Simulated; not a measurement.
# H4Pd2O8, PBE: a self-consistent calculation at fixed positions

Program: an electronic-structure code (development build), plane waves with its own PAW datasets. The cell is a known structure type with other elements put in, then strained and with its atoms displaced. It was generated, and needn't be a real material.

## Input

Lengths are in Å, energies in eV and positions fractional. Keys for the starting density, mixing and convergence are left out.

```yaml
crystal:
  lattice:
    - [0.022166, 3.996753, 3.991867]
    - [4.003266, 0.026451, 3.987582]
    - [3.99586, 3.985062, 0.033857]
  atoms:
    - { symbol: H, position: [0.463201, 0.516406, 0.480249] }
    - { symbol: H, position: [0.005074, 0.512468, 0.521841] }
    - { symbol: H, position: [0.519676, 0.464333, 0.022212] }
    - { symbol: H, position: [0.501559, 0.00177, 0.49321] }
    - { symbol: Pd, position: [0.893101, 0.876094, 0.847273] }
    - { symbol: Pd, position: [0.086888, 0.133999, 0.133096] }
    - { symbol: O, position: [0.265494, 0.244501, 0.232875] }
    - { symbol: O, position: [0.24716, 0.758493, 0.747682] }
    - { symbol: O, position: [0.25543, 0.2106, 0.756159] }
    - { symbol: O, position: [0.718957, 0.249963, 0.770268] }
    - { symbol: O, position: [0.767537, 0.229894, 0.233657] }
    - { symbol: O, position: [0.731214, 0.753267, 0.772632] }
    - { symbol: O, position: [0.254524, 0.736731, 0.229456] }
    - { symbol: O, position: [0.792391, 0.701916, 0.278032] }
kpoints:
  mp_grid: { grid: [4, 4, 4], shift: [0.5, 0.0, 0.0] }
magnetization:
  spin_polarized: false
scf:
  occupations: { method: fermi_dirac }
  lower_state_search: "off"
hamiltonian:
  pseudopotentials: { kind: paw }
  xc: pbe
basis:
  ecutwfc: 420
```

## Result

- Free energy: -18513.6826 eV per cell, -1322.4059 eV per atom (its zero depends on the PAW datasets)
- Energy extrapolated to zero smearing: -18513.5569 eV per cell
- Valence electrons: 88
- k-points at the start of the run: 32
- Spin: not polarised

Electrons near each atom are the smooth valence density's integral over a sphere (radii in Å: H 0.66, Pd 1.40, O 0.95). The spheres may overlap, only waves up to 11 Å⁻¹ are summed, and the values aren't ionic charges.

| Atom | Electrons |
|---|---|
| H 1 | 0.34 |
| H 2 | 0.34 |
| H 3 | 0.34 |
| H 4 | 0.34 |
| Pd 5 | 19.36 |
| Pd 6 | 19.93 |
| O 7 | 5.52 |
| O 8 | 5.72 |
| O 9 | 5.61 |
| O 10 | 5.59 |
| O 11 | 6.17 |
| O 12 | 5.67 |
| O 13 | 5.51 |
| O 14 | 5.40 |

Long-wave Fourier components of the smooth valence density, as its integral over the cell times exp(-iG·r), in electrons:

| h k l | d, Å | Re | Im |
|---|---|---|---|
| 1 1 1 | 4.627 | -15.5 | -1.89 |
| 1 0 0 | 4.593 | 21.7 | 0.99 |
| 0 1 0 | 4.586 | 18.9 | -0.63 |
| 0 0 1 | 4.575 | 18.8 | 1.07 |
| 0 1 1 | 3.988 | -3.63 | 0.98 |
| 1 0 1 | 3.978 | 1.18 | -2.45 |
| 1 1 0 | 3.973 | 3.99 | 0.10 |
| 1 2 1 | 2.825 | -20.9 | -2.81 |
| 2 1 1 | 2.824 | -20.2 | -3.71 |
| 1 1 2 | 2.821 | -21.0 | -5.90 |
| 1 -1 0 | 2.811 | 20.2 | -1.04 |
| 1 0 -1 | 2.804 | 20.0 | 2.13 |
| 0 1 -1 | 2.797 | 21.5 | -5.65 |
| 1 2 2 | 2.413 | -9.41 | -1.46 |

This state isn't known to be the ground state.
